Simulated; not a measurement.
# Na2O8Pt6, LDA: a self-consistent calculation at fixed positions

Program: an electronic-structure code (development build), plane waves with its own PAW datasets. The cell matches entry 1539928 of the Crystallography Open Database, at 1.006 times its volume per atom.

## Input

Lengths are in Å, energies in eV and positions fractional. Keys for the starting density, mixing and convergence are left out.

```yaml
crystal:
  lattice:
    - [5.70093295, 0.0, 0.0]
    - [0.0, 5.70093295, 0.0]
    - [0.0, 0.0, 5.70093295]
  atoms:
    - { symbol: Na, position: [0.0, 0.0, 0.0] }
    - { symbol: Na, position: [0.5, 0.5, 0.5] }
    - { symbol: O, position: [0.25, 0.25, 0.25] }
    - { symbol: O, position: [0.25, 0.75, 0.75] }
    - { symbol: O, position: [0.75, 0.75, 0.25] }
    - { symbol: O, position: [0.75, 0.25, 0.75] }
    - { symbol: O, position: [0.75, 0.75, 0.75] }
    - { symbol: O, position: [0.75, 0.25, 0.25] }
    - { symbol: O, position: [0.25, 0.25, 0.75] }
    - { symbol: O, position: [0.25, 0.75, 0.25] }
    - { symbol: Pt, position: [0.25, 0.0, 0.5] }
    - { symbol: Pt, position: [0.5, 0.75, 0.0] }
    - { symbol: Pt, position: [0.75, 0.0, 0.5] }
    - { symbol: Pt, position: [0.5, 0.25, 0.0] }
    - { symbol: Pt, position: [0.0, 0.5, 0.75] }
    - { symbol: Pt, position: [0.0, 0.5, 0.25] }
kpoints:
  mp_grid: { grid: [3, 3, 3], shift: [0.0, 0.0, 0.0] }
magnetization:
  spin_polarized: false
scf:
  occupations: { method: gaussian, width: 0.1453 }
  lower_state_search: "off"
hamiltonian:
  pseudopotentials: { kind: paw }
  xc: lda
basis:
  ecutwfc: 420
```

## Result

- Free energy: -80838.6280 eV per cell, -5052.4143 eV per atom (its zero depends on the PAW datasets)
- Energy extrapolated to zero smearing: -80838.6234 eV per cell
- Valence electrons: 174
- k-points at the start of the run: 4
- Spin: not polarised

Electrons near each atom are the smooth valence density's integral over a sphere (radii in Å: Na 1.40, O 0.95, Pt 1.40). The spheres may overlap, only waves up to 11 Å⁻¹ are summed, and the values aren't ionic charges.

| Atom | Electrons |
|---|---|
| Na 1 | 8.51 |
| Na 2 | 8.51 |
| O 3 | 5.71 |
| O 4 | 5.71 |
| O 5 | 5.71 |
| O 6 | 5.71 |
| O 7 | 5.71 |
| O 8 | 5.71 |
| O 9 | 5.71 |
| O 10 | 5.71 |
| Pt 11 | 17.29 |
| Pt 12 | 17.29 |
| Pt 13 | 17.29 |
| Pt 14 | 17.29 |
| Pt 15 | 17.29 |
| Pt 16 | 17.29 |

Long-wave Fourier components of the smooth valence density, as its integral over the cell times exp(-iG·r), in electrons:

| h k l | d, Å | Re | Im |
|---|---|---|---|
| 0 1 1 | 4.031 | -11.8 | 0.00 |
| 0 1 -1 | 4.031 | -11.8 | 0.00 |
| 1 0 1 | 4.031 | -11.8 | 0.00 |
| 1 0 -1 | 4.031 | -11.8 | 0.00 |
| 1 1 0 | 4.031 | -11.8 | 0.00 |
| 1 -1 0 | 4.031 | -11.8 | 0.00 |
| 0 0 2 | 2.850 | 0.20 | 0.00 |
| 0 2 0 | 2.850 | 0.20 | 0.00 |
| 2 0 0 | 2.850 | 0.20 | 0.00 |
| 0 1 2 | 2.550 | 36.2 | 0.00 |
| 0 1 -2 | 2.550 | 36.2 | 0.00 |
| 0 2 1 | 2.550 | -36.2 | 0.00 |
| 0 2 -1 | 2.550 | -36.2 | 0.00 |
| 1 0 2 | 2.550 | -36.2 | 0.00 |

This state isn't known to be the ground state.
